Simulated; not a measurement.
# Ga4Cl8H4, r2SCAN: a self-consistent calculation at fixed positions

Program: an electronic-structure code (development build), plane waves with its own PAW datasets. The cell is strained, with displaced atoms. It was generated, and needn't be a real material.

## Input

Lengths are in Å, energies in eV and positions fractional. Keys for the starting density, mixing and convergence are left out.

```yaml
crystal:
  lattice:
    - [6.214677, -0.021626, 0.042828]
    - [3.12814, -6.077964, 0.036146]
    - [0.540353, 0.022278, -9.638439]
  atoms:
    - { symbol: Ga, position: [0.33045, 0.73559, 0.420998] }
    - { symbol: Ga, position: [0.931188, 0.734289, 0.078964] }
    - { symbol: Ga, position: [0.675189, 0.261682, 0.574794] }
    - { symbol: Ga, position: [0.070286, 0.259511, 0.924092] }
    - { symbol: Cl, position: [0.964667, 0.777172, 0.417656] }
    - { symbol: Cl, position: [0.25839, 0.780324, 0.082221] }
    - { symbol: Cl, position: [0.033896, 0.218193, 0.580024] }
    - { symbol: Cl, position: [0.741847, 0.221192, 0.919381] }
    - { symbol: Cl, position: [0.440122, 0.632594, 0.645929] }
    - { symbol: Cl, position: [0.925537, 0.637178, 0.854613] }
    - { symbol: Cl, position: [0.564455, 0.360626, 0.357344] }
    - { symbol: Cl, position: [0.078233, 0.358651, 0.142447] }
    - { symbol: H, position: [0.422592, 0.877296, 0.368071] }
    - { symbol: H, position: [0.702856, 0.876006, 0.13211] }
    - { symbol: H, position: [0.583818, 0.124084, 0.632807] }
    - { symbol: H, position: [0.293864, 0.119073, 0.868328] }
kpoints:
  mp_grid: { grid: [3, 3, 2], shift: [0.5, 0.0, 0.5] }
magnetization:
  spin_polarized: false
scf:
  occupations: { method: gaussian, width: 0.0108 }
  lower_state_search: "off"
hamiltonian:
  pseudopotentials: { kind: paw }
  xc: r2scan
basis:
  ecutwfc: 500
```

## Result

- Free energy: -23906.4042 eV per cell, -1494.1503 eV per atom (its zero depends on the PAW datasets)
- Energy extrapolated to zero smearing: -23906.4042 eV per cell
- Valence electrons: 112
- k-points at the start of the run: 9
- Spin: not polarised

Electrons near each atom are the smooth valence density's integral over a sphere (radii in Å: Ga 1.40, Cl 1.28, H 0.66). The spheres may overlap, only waves up to 11 Å⁻¹ are summed, and the values aren't ionic charges.

| Atom | Electrons |
|---|---|
| Ga 1 | 12.41 |
| Ga 2 | 12.41 |
| Ga 3 | 12.56 |
| Ga 4 | 12.48 |
| Cl 5 | 6.26 |
| Cl 6 | 6.24 |
| Cl 7 | 6.29 |
| Cl 8 | 6.25 |
| Cl 9 | 6.27 |
| Cl 10 | 6.26 |
| Cl 11 | 6.29 |
| Cl 12 | 6.28 |
| H 13 | 0.74 |
| H 14 | 0.77 |
| H 15 | 0.76 |
| H 16 | 0.78 |

Long-wave Fourier components of the smooth valence density, as its integral over the cell times exp(-iG·r), in electrons:

| h k l | d, Å | Re | Im |
|---|---|---|---|
| 0 0 1 | 9.642 | -0.02 | -0.44 |
| 0 1 0 | 6.067 | -12.0 | -0.28 |
| 1 1 0 | 5.542 | 18.0 | -0.38 |
| 1 0 0 | 5.510 | 17.9 | 0.22 |
| 0 1 -1 | 5.146 | -19.6 | 0.02 |
| 0 1 1 | 5.124 | 19.9 | 0.11 |
| 1 1 1 | 4.894 | -21.6 | -0.11 |
| 1 0 1 | 4.881 | 20.5 | -0.62 |
| 0 0 2 | 4.821 | 30.4 | 0.12 |
| 1 1 -1 | 4.721 | -38.7 | -0.43 |
| 1 0 -1 | 4.692 | 37.7 | -0.69 |
| 0 1 -2 | 3.783 | 2.45 | -1.28 |
| 0 1 2 | 3.765 | 2.33 | -1.08 |
| 1 1 2 | 3.715 | 16.0 | -0.05 |

This state isn't known to be the ground state.
